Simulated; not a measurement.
# Mo2Ge4, r2SCAN: a self-consistent calculation at fixed positions

Program: an electronic-structure code (development build), plane waves with its own PAW datasets. The cell is a known structure type with other elements put in, at an estimated volume. It was generated, and needn't be a real material.

## Input

Lengths are in Å, energies in eV and positions fractional. Keys for the starting density, mixing and convergence are left out.

```yaml
crystal:
  lattice:
    - [-2.767942, 2.767942, 2.367776]
    - [2.767942, -2.767942, 2.367776]
    - [2.767942, 2.767942, -2.367776]
  atoms:
    - { symbol: Mo, position: [0.25, 0.25, 0.0] }
    - { symbol: Mo, position: [0.75, 0.75, 0.0] }
    - { symbol: Ge, position: [0.6529, 0.1529, 0.8058] }
    - { symbol: Ge, position: [0.1529, 0.3471, 0.5] }
    - { symbol: Ge, position: [0.3471, 0.8471, 0.1942] }
    - { symbol: Ge, position: [0.8471, 0.6529, 0.5] }
kpoints:
  mp_grid: { grid: [5, 5, 5], shift: [0.5, 0.5, 0.5] }
magnetization:
  spin_polarized: false
scf:
  occupations: { method: fermi_dirac }
  lower_state_search: "off"
hamiltonian:
  pseudopotentials: { kind: paw }
  xc: r2scan
basis:
  ecutwfc: 500
```

## Result

- Free energy: -27140.0791 eV per cell, -4523.3465 eV per atom (its zero depends on the PAW datasets)
- Energy extrapolated to zero smearing: -27140.0574 eV per cell
- Valence electrons: 84
- k-points at the start of the run: 18
- Spin: not polarised

Electrons near each atom are the smooth valence density's integral over a sphere (radii in Å: Mo 1.40, Ge 1.40). The spheres may overlap, only waves up to 11 Å⁻¹ are summed, and the values aren't ionic charges.

| Atom | Electrons |
|---|---|
| Mo 1 | 14.01 |
| Mo 2 | 14.01 |
| Ge 3 | 13.84 |
| Ge 4 | 13.84 |
| Ge 5 | 13.84 |
| Ge 6 | 13.84 |

Long-wave Fourier components of the smooth valence density, as its integral over the cell times exp(-iG·r), in electrons:

| h k l | d, Å | Re | Im |
|---|---|---|---|
| 0 0 1 | 3.914 | 5.10 | 0.00 |
| 1 -1 0 | 3.914 | 5.10 | 0.00 |
| 1 -1 1 | 2.768 | 1.70 | 0.00 |
| 1 -1 -1 | 2.768 | 1.70 | 0.00 |
| 1 1 -1 | 2.368 | 21.9 | 0.00 |
| 1 -2 1 | 2.194 | 24.2 | 0.00 |
| 0 1 1 | 2.194 | 24.2 | 0.00 |
| 0 1 -2 | 2.194 | -24.2 | 0.00 |
| 1 0 1 | 2.194 | -24.2 | 0.00 |
| 1 0 -2 | 2.194 | 24.2 | 0.00 |
| 1 -2 0 | 2.194 | -24.2 | 0.00 |
| 2 -1 0 | 2.194 | 24.2 | 0.00 |
| 2 -1 -1 | 2.194 | -24.2 | 0.00 |
| 0 2 -1 | 2.026 | -18.6 | 0.00 |

This state isn't known to be the ground state.
